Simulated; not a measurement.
# RbErPt2, a composed functional: a self-consistent calculation at fixed positions

Program: an electronic-structure code (development build), plane waves with its own PAW datasets. The cell is a known structure type with other elements put in, then strained and with its atoms displaced. It was generated, and needn't be a real material.

## Input

Lengths are in Å, energies in eV and positions fractional. Keys for the starting density, mixing and convergence are left out.

```yaml
crystal:
  lattice:
    - [2.151807, 3.610637, -0.098213]
    - [-2.076348, 3.567071, -0.071632]
    - [-0.073915, -2.572454, 7.387369]
  atoms:
    - { symbol: Rb, position: [0.506369, 0.485848, 0.500571] }
    - { symbol: Er, position: [0.976646, 0.995052, 0.996385] }
    - { symbol: Pt, position: [0.27319, 0.236628, 0.786017] }
    - { symbol: Pt, position: [0.757884, 0.71573, 0.213373] }
kpoints:
  mp_grid: { grid: [5, 5, 3], shift: [0.5, 0.0, 0.0] }
magnetization:
  spin_polarized: false
scf:
  occupations: { method: methfessel_paxton, width: 0.1548 }
hamiltonian:
  pseudopotentials: { kind: paw }
  xc: { exchange: r2scan, correlation: pbesol }
basis:
  ecutwfc: 500
```

## Result

- Free energy: -40493.9745 eV per cell, -10123.4936 eV per atom (its zero depends on the PAW datasets)
- Energy extrapolated to zero smearing: -40493.9487 eV per cell
- Valence electrons: 67
- k-points at the start of the run: 38
- Spin: not polarised

Electrons near each atom are the smooth valence density's integral over a sphere (radii in Å: Rb 1.40, Er 1.40, Pt 1.40). The spheres may overlap, only waves up to 11 Å⁻¹ are summed, and the values aren't ionic charges.

| Atom | Electrons |
|---|---|
| Rb 1 | 7.54 |
| Er 2 | 19.94 |
| Pt 3 | 17.02 |
| Pt 4 | 17.00 |

Long-wave Fourier components of the smooth valence density, as its integral over the cell times exp(-iG·r), in electrons:

| h k l | d, Å | Re | Im |
|---|---|---|---|
| 0 0 1 | 7.324 | 20.0 | 0.49 |
| 0 0 2 | 3.662 | -1.70 | 0.61 |
| 1 0 0 | 3.603 | 9.53 | 2.66 |
| 1 1 -1 | 3.566 | 7.83 | 2.06 |
| 0 1 0 | 3.554 | 9.25 | -0.20 |
| 1 0 -1 | 3.522 | -3.78 | 4.25 |
| 0 1 -1 | 3.443 | -3.50 | -3.01 |
| 1 1 0 | 3.361 | -3.99 | 1.74 |
| 1 1 -2 | 3.070 | 39.9 | 3.18 |
| 1 0 1 | 3.006 | 39.5 | 0.21 |
| 0 1 1 | 2.998 | 39.3 | 4.32 |
| 1 0 -2 | 2.869 | 1.67 | 2.43 |
| 0 1 -2 | 2.808 | 2.23 | -1.72 |
| 1 1 1 | 2.715 | 2.90 | 2.18 |

This state isn't known to be the ground state.
